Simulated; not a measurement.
# F6Eu4Ge2, PBE +U: a self-consistent calculation at fixed positions

Program: an electronic-structure code (development build), plane waves with its own PAW datasets. The cell is a known structure type with other elements put in, then strained and with its atoms displaced. It was generated, and needn't be a real material.

## Input

Lengths are in Å, energies in eV and positions fractional. Keys for the starting density, mixing and convergence are left out.

```yaml
crystal:
  lattice:
    - [7.038073, 0.000474, 0.0335]
    - [3.518622, -6.182818, 0.00643]
    - [-0.026487, -0.00934, -5.57024]
  atoms:
    - { symbol: F, position: [0.434984, 0.720358, 0.011068] }
    - { symbol: F, position: [0.56189, 0.282081, 0.500333] }
    - { symbol: F, position: [0.871591, 0.7067, 0.481614] }
    - { symbol: F, position: [0.187276, 0.266892, 0.021774] }
    - { symbol: Eu, position: [0.514707, 0.666293, 0.452095] }
    - { symbol: Eu, position: [0.517127, 0.317004, 0.928303] }
    - { symbol: Eu, position: [0.858226, 0.654686, 0.959043] }
    - { symbol: Eu, position: [0.145368, 0.38174, 0.471162] }
    - { symbol: Ge, position: [0.156398, 0.993026, 0.874658] }
    - { symbol: Ge, position: [0.862612, 0.005723, 0.350807] }
    - { symbol: F, position: [0.174845, 0.010249, 0.497347] }
    - { symbol: F, position: [0.851556, 0.015138, 0.997251] }
kpoints:
  mp_grid: { grid: [3, 3, 3], shift: [0.5, 0.0, 0.5] }
magnetization:
  spin_polarized: false
scf:
  occupations: { method: gaussian, width: 0.1085 }
hamiltonian:
  pseudopotentials: { kind: paw }
  xc: pbe
  hubbard:
    projectors: all-electron-ortho-atomic
    sites: [{ species: Eu, l: f, u_eff: 3.46 }]
basis:
  ecutwfc: 420
```

## Result

- Free energy: -48476.9175 eV per cell, -4039.7431 eV per atom (its zero depends on the PAW datasets)
- Energy extrapolated to zero smearing: -48476.8446 eV per cell
- Valence electrons: 138
- k-points at the start of the run: 14
- Spin: not polarised

Electrons near each atom are the smooth valence density's integral over a sphere (radii in Å: F 0.96, Eu 1.40, Ge 1.40). The spheres may overlap, only waves up to 11 Å⁻¹ are summed, and the values aren't ionic charges.

| Atom | Electrons |
|---|---|
| F 1 | 6.69 |
| F 2 | 6.69 |
| F 3 | 6.73 |
| F 4 | 6.68 |
| Eu 5 | 14.69 |
| Eu 6 | 14.75 |
| Eu 7 | 14.74 |
| Eu 8 | 14.81 |
| Ge 9 | 12.67 |
| Ge 10 | 12.75 |
| F 11 | 6.70 |
| F 12 | 6.76 |

Eigenvalues of the Hubbard occupation matrices (for one spin):

- Eu 5 4f: 0.00 0.01 0.01 0.33 1.00 1.00 1.00
- Eu 6 4f: 0.00 0.01 0.01 0.33 1.00 1.00 1.00
- Eu 7 4f: 0.00 0.00 0.01 0.33 1.00 1.00 1.00
- Eu 8 4f: 0.01 0.01 0.01 0.30 0.99 1.00 1.00

Long-wave Fourier components of the smooth valence density, as its integral over the cell times exp(-iG·r), in electrons:

| h k l | d, Å | Re | Im |
|---|---|---|---|
| 0 1 0 | 6.183 | 1.21 | 0.32 |
| 1 0 0 | 6.117 | 6.27 | -0.27 |
| 1 1 0 | 6.116 | 2.97 | 2.14 |
| 0 0 1 | 5.570 | 0.33 | -0.30 |
| 0 1 1 | 4.145 | 9.31 | -2.99 |
| 1 0 -1 | 4.139 | -8.69 | 5.61 |
| 1 1 -1 | 4.132 | -2.83 | 3.00 |
| 0 1 -1 | 4.131 | 2.27 | -0.39 |
| 1 1 1 | 4.105 | 6.89 | 3.02 |
| 1 0 1 | 4.098 | 8.31 | -0.34 |
| 1 -1 0 | 3.557 | 37.1 | -4.14 |
| 1 2 0 | 3.557 | 53.1 | -5.77 |
| 2 1 0 | 3.519 | -51.1 | 7.53 |
| 0 2 0 | 3.091 | -4.38 | -3.70 |

This state isn't known to be the ground state.
